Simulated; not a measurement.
# TlHg3, PBE0: a self-consistent calculation at fixed positions

Program: an electronic-structure code (development build), plane waves with its own PAW datasets. The cell is a known structure type with other elements put in, at an estimated volume. It was generated, and needn't be a real material.

## Input

Lengths are in Å, energies in eV and positions fractional. Keys for the starting density, mixing and convergence are left out.

```yaml
crystal:
  lattice:
    - [4.696809, 0.0, 0.0]
    - [0.0, 4.696809, 0.0]
    - [0.0, 0.0, 4.696809]
  atoms:
    - { symbol: Tl, position: [0.0, 0.0, 0.0] }
    - { symbol: Hg, position: [0.0, 0.5, 0.5] }
    - { symbol: Hg, position: [0.5, 0.0, 0.5] }
    - { symbol: Hg, position: [0.5, 0.5, 0.0] }
kpoints:
  mp_grid: { grid: [2, 2, 2], shift: [0, 0, 0] }
magnetization:
  spin_polarized: false
scf:
  occupations: { method: fermi_dirac }
hamiltonian:
  pseudopotentials: { kind: paw }
  xc: pbe0
basis:
  ecutwfc: 420
```

## Result

The hybrid ran on the mesh above. Its free energy and density were then corrected to a 4×4×4 mesh, by adding the change that a PBE run showed between the two meshes.

- Free energy: -52885.9662 eV per cell, -13221.4915 eV per atom (its zero depends on the PAW datasets)
- Valence electrons: 73
- k-points at the start of the run: 4
- Spin: not polarised

Electrons near each atom are the smooth valence density's integral over a sphere (radii in Å: Tl 1.40, Hg 1.40). The spheres may overlap, only waves up to 11 Å⁻¹ are summed, and the values aren't ionic charges.

| Atom | Electrons |
|---|---|
| Tl 1 | 11.22 |
| Hg 2 | 18.52 |
| Hg 3 | 18.52 |
| Hg 4 | 18.52 |

Long-wave Fourier components of the smooth valence density, as its integral over the cell times exp(-iG·r), in electrons:

| h k l | d, Å | Re | Im |
|---|---|---|---|
| 0 0 1 | 4.697 | -6.54 | 0.00 |
| 0 1 0 | 4.697 | -6.54 | 0.00 |
| 1 0 0 | 4.697 | -6.54 | 0.00 |
| 0 1 1 | 3.321 | -5.89 | 0.00 |
| 0 1 -1 | 3.321 | -5.89 | 0.00 |
| 1 0 1 | 3.321 | -5.89 | 0.00 |
| 1 0 -1 | 3.321 | -5.89 | 0.00 |
| 1 1 0 | 3.321 | -5.89 | 0.00 |
| 1 -1 0 | 3.321 | -5.89 | 0.00 |
| 1 1 1 | 2.712 | 40.4 | 0.00 |
| 1 1 -1 | 2.712 | 40.4 | 0.00 |
| 1 -1 1 | 2.712 | 40.4 | 0.00 |
| 1 -1 -1 | 2.712 | 40.4 | 0.00 |
| 0 0 2 | 2.348 | 34.4 | 0.00 |

This state isn't known to be the ground state.
